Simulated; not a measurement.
# In3Rh3Sm3, a composed functional: a self-consistent calculation at fixed positions

Program: an electronic-structure code (development build), plane waves with its own PAW datasets. The cell matches entry 1534768 of the Crystallography Open Database, at 0.991 times its volume per atom.

## Input

Lengths are in Å, energies in eV and positions fractional. Keys for the starting density, mixing and convergence are left out.

```yaml
crystal:
  lattice:
    - [7.48685116, 0.0, 0.0]
    - [-3.74342558, 6.48379875, 0.0]
    - [0.0, 0.0, 3.96331625]
  atoms:
    - { symbol: In, position: [0.74758, 0.0, 0.0] }
    - { symbol: In, position: [0.25242, 0.25242, 0.0] }
    - { symbol: In, position: [0.0, 0.74758, 0.0] }
    - { symbol: Rh, position: [0.0, 0.0, 0.5] }
    - { symbol: Rh, position: [0.3333, 0.6667, 0.0] }
    - { symbol: Rh, position: [0.6667, 0.3333, 0.0] }
    - { symbol: Sm, position: [0.40915, 0.0, 0.5] }
    - { symbol: Sm, position: [0.59085, 0.59085, 0.5] }
    - { symbol: Sm, position: [0.0, 0.40915, 0.5] }
kpoints:
  mp_grid: { grid: [3, 3, 5], shift: [0.0, 0.0, 0.0] }
magnetization:
  spin_polarized: false
scf:
  occupations: { method: fermi_dirac }
  lower_state_search: "off"
hamiltonian:
  pseudopotentials: { kind: paw }
  xc: { exchange: { slater: 0.16, pbe: 0.84 }, correlation: vwn5 }
basis:
  ecutwfc: 420
```

## Result

- Free energy: -60959.2626 eV per cell, -6773.2514 eV per atom (its zero depends on the PAW datasets)
- Energy extrapolated to zero smearing: -60958.2818 eV per cell
- Valence electrons: 138
- k-points at the start of the run: 12
- Spin: not polarised

Electrons near each atom are the smooth valence density's integral over a sphere (radii in Å: In 1.40, Rh 1.40, Sm 1.40). The spheres may overlap, only waves up to 11 Å⁻¹ are summed, and the values aren't ionic charges.

| Atom | Electrons |
|---|---|
| In 1 | 11.68 |
| In 2 | 11.67 |
| In 3 | 11.68 |
| Rh 4 | 16.41 |
| Rh 5 | 16.32 |
| Rh 6 | 16.32 |
| Sm 7 | 13.80 |
| Sm 8 | 13.80 |
| Sm 9 | 13.80 |

Long-wave Fourier components of the smooth valence density, as its integral over the cell times exp(-iG·r), in electrons:

| h k l | d, Å | Re | Im |
|---|---|---|---|
| 1 -1 0 | 6.484 | 1.66 | 0.00 |
| 0 1 0 | 6.484 | 1.68 | 0.00 |
| 1 0 0 | 6.484 | 1.68 | 0.00 |
| 0 0 1 | 3.963 | 8.27 | 0.00 |
| 1 -2 0 | 3.743 | 15.3 | -2.59 |
| 2 -1 0 | 3.743 | 15.3 | 2.59 |
| 1 1 0 | 3.743 | 15.3 | -2.59 |
| 1 -1 1 | 3.382 | -9.03 | 0.00 |
| 1 -1 -1 | 3.382 | -9.03 | 0.00 |
| 0 1 1 | 3.382 | -9.02 | 0.00 |
| 0 1 -1 | 3.382 | -9.02 | 0.00 |
| 1 0 1 | 3.382 | -9.02 | 0.00 |
| 1 0 -1 | 3.382 | -9.02 | 0.00 |
| 2 -2 0 | 3.242 | 9.04 | 0.00 |

This state isn't known to be the ground state.
